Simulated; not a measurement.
# PrCuGa3, PBE +U: a self-consistent calculation at fixed positions

Program: an electronic-structure code (development build), plane waves with its own PAW datasets. The cell matches entry 4344613 of the Crystallography Open Database, at 1.031 times its volume per atom.

## Input

Lengths are in Å, energies in eV and positions fractional. Keys for the starting density, mixing and convergence are left out.

```yaml
crystal:
  lattice:
    - [-2.1257982, 2.1257982, 5.29732345]
    - [2.1257982, -2.1257982, 5.29732345]
    - [2.1257982, 2.1257982, -5.29732345]
  atoms:
    - { symbol: Pr, position: [0.1486, 0.1486, 0.0], spin: 2.0 }
    - { symbol: Cu, position: [0.51808, 0.51808, 0.0], spin: 1.0 }
    - { symbol: Ga, position: [0.89842, 0.39842, 0.5], spin: 0.0 }
    - { symbol: Ga, position: [0.39842, 0.89842, 0.5], spin: 0.0 }
    - { symbol: Ga, position: [0.7444, 0.7444, 0.0], spin: 0.0 }
kpoints:
  mp_grid: { grid: [5, 5, 6], shift: [0.0, 0.0, 0.0] }
magnetization:
  spin_polarized: true
scf:
  occupations: { method: tetrahedron }
hamiltonian:
  pseudopotentials: { kind: paw }
  xc: pbe
  hubbard:
    projectors: all-electron-ortho-atomic
    sites:
      - { species: Cu, l: d, u_eff: 2.88 }
      - { species: Pr, l: f, u_eff: 3.66 }
basis:
  ecutwfc: 420
```

## Result

- Free energy: -24910.4223 eV per cell, -4982.0845 eV per atom (its zero depends on the PAW datasets)
- Valence electrons: 71
- k-points at the start of the run: 76 (the crystal's symmetry wasn't imposed)
- Spin: collinear
- Total spin moment of the cell: about 2.1 μB

Electrons near each atom are the smooth valence density's integral over a sphere (radii in Å: Pr 1.40, Cu 1.40, Ga 1.40). The spheres may overlap, only waves up to 11 Å⁻¹ are summed, and the values aren't ionic charges. The spin moments are the program's own, from other spheres that don't overlap.

| Atom | Electrons | Spin moment, μB |
|---|---|---|
| Pr 1 | 10.34 | 2.03 |
| Cu 2 | 18.76 | 0.00 |
| Ga 3 | 12.07 | -0.01 |
| Ga 4 | 12.07 | -0.01 |
| Ga 5 | 12.24 | -0.01 |

Long-wave Fourier components of the smooth valence density, as its integral over the cell times exp(-iG·r), in electrons:

| h k l | d, Å | Re | Im |
|---|---|---|---|
| 1 1 -1 | 5.297 | 9.33 | 7.85 |
| 1 0 -1 | 3.946 | -11.9 | 6.04 |
| 0 1 0 | 3.946 | -11.9 | 6.04 |
| 0 1 -1 | 3.946 | -11.9 | 6.03 |
| 1 0 0 | 3.946 | -11.9 | 6.04 |
| 1 -1 0 | 3.006 | 11.0 | 0.00 |
| 0 0 1 | 3.006 | 11.0 | 0.00 |
| 2 1 -2 | 2.717 | -16.7 | -5.48 |
| 1 2 -2 | 2.717 | -16.7 | -5.48 |
| 1 2 -1 | 2.717 | -16.7 | -5.48 |
| 2 1 -1 | 2.717 | -16.7 | -5.48 |
| 2 2 -2 | 2.649 | 2.92 | 7.07 |
| 0 2 -1 | 2.615 | -1.26 | -23.9 |
| 1 1 0 | 2.615 | -1.26 | -23.9 |

This state isn't known to be the ground state. An open f shell has many self-consistent states, and a run often ends in a higher one.
